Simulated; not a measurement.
# C2CdTe4, PBE: a self-consistent calculation at fixed positions

Program: an electronic-structure code (development build), plane waves with its own PAW datasets. The cell is a known structure type with other elements put in, at an estimated volume. It was generated, and needn't be a real material.

## Input

Lengths are in Å, energies in eV and positions fractional. Keys for the starting density, mixing and convergence are left out.

```yaml
crystal:
  lattice:
    - [0.0, 5.793168, 0.0]
    - [5.793168, 0.0, 0.0]
    - [2.896584, 2.896584, -5.899905]
  atoms:
    - { symbol: C, position: [0.5, 0.5, 0.0] }
    - { symbol: Cd, position: [0.0, 0.0, 0.0] }
    - { symbol: C, position: [0.75, 0.25, 0.5] }
    - { symbol: Te, position: [0.375, 0.375, 0.75] }
    - { symbol: Te, position: [0.625, 0.125, 0.25] }
    - { symbol: Te, position: [0.875, 0.875, 0.75] }
    - { symbol: Te, position: [0.125, 0.625, 0.25] }
kpoints:
  mp_grid: { grid: [4, 4, 3], shift: [0.0, 0.0, 0.0] }
magnetization:
  spin_polarized: false
scf:
  occupations: { method: fermi_dirac }
  lower_state_search: "off"
hamiltonian:
  pseudopotentials: { kind: paw }
  xc: pbe
basis:
  ecutwfc: 420
```

## Result

- Free energy: -36667.0149 eV per cell, -5238.1450 eV per atom (its zero depends on the PAW datasets)
- Energy extrapolated to zero smearing: -36666.9238 eV per cell
- Valence electrons: 92
- k-points at the start of the run: 26
- Spin: not polarised

Electrons near each atom are the smooth valence density's integral over a sphere (radii in Å: C 1.06, Cd 1.40, Te 1.40). The spheres may overlap, only waves up to 11 Å⁻¹ are summed, and the values aren't ionic charges.

| Atom | Electrons |
|---|---|
| C 1 | 3.21 |
| Cd 2 | 19.26 |
| C 3 | 3.21 |
| Te 4 | 14.04 |
| Te 5 | 14.04 |
| Te 6 | 14.04 |
| Te 7 | 14.04 |

Long-wave Fourier components of the smooth valence density, as its integral over the cell times exp(-iG·r), in electrons:

| h k l | d, Å | Re | Im |
|---|---|---|---|
| 0 0 1 | 5.900 | 17.7 | 0.00 |
| 0 1 0 | 5.200 | 13.9 | -3.22 |
| 0 1 1 | 5.200 | 13.9 | 3.22 |
| 1 0 0 | 5.200 | 13.9 | 3.22 |
| 1 0 1 | 5.200 | 13.9 | -3.22 |
| 1 1 1 | 4.096 | 15.8 | 0.00 |
| 1 -1 0 | 4.096 | 15.8 | 0.00 |
| 1 1 0 | 3.365 | 19.5 | 41.0 |
| 1 -1 1 | 3.365 | 19.5 | 41.0 |
| 1 -1 -1 | 3.365 | 19.5 | -41.0 |
| 1 1 2 | 3.365 | 19.5 | -41.0 |
| 0 1 -1 | 3.254 | 11.8 | 2.31 |
| 1 0 -1 | 3.254 | 11.8 | -2.31 |
| 0 1 2 | 3.254 | 11.8 | -2.31 |

This state isn't known to be the ground state.
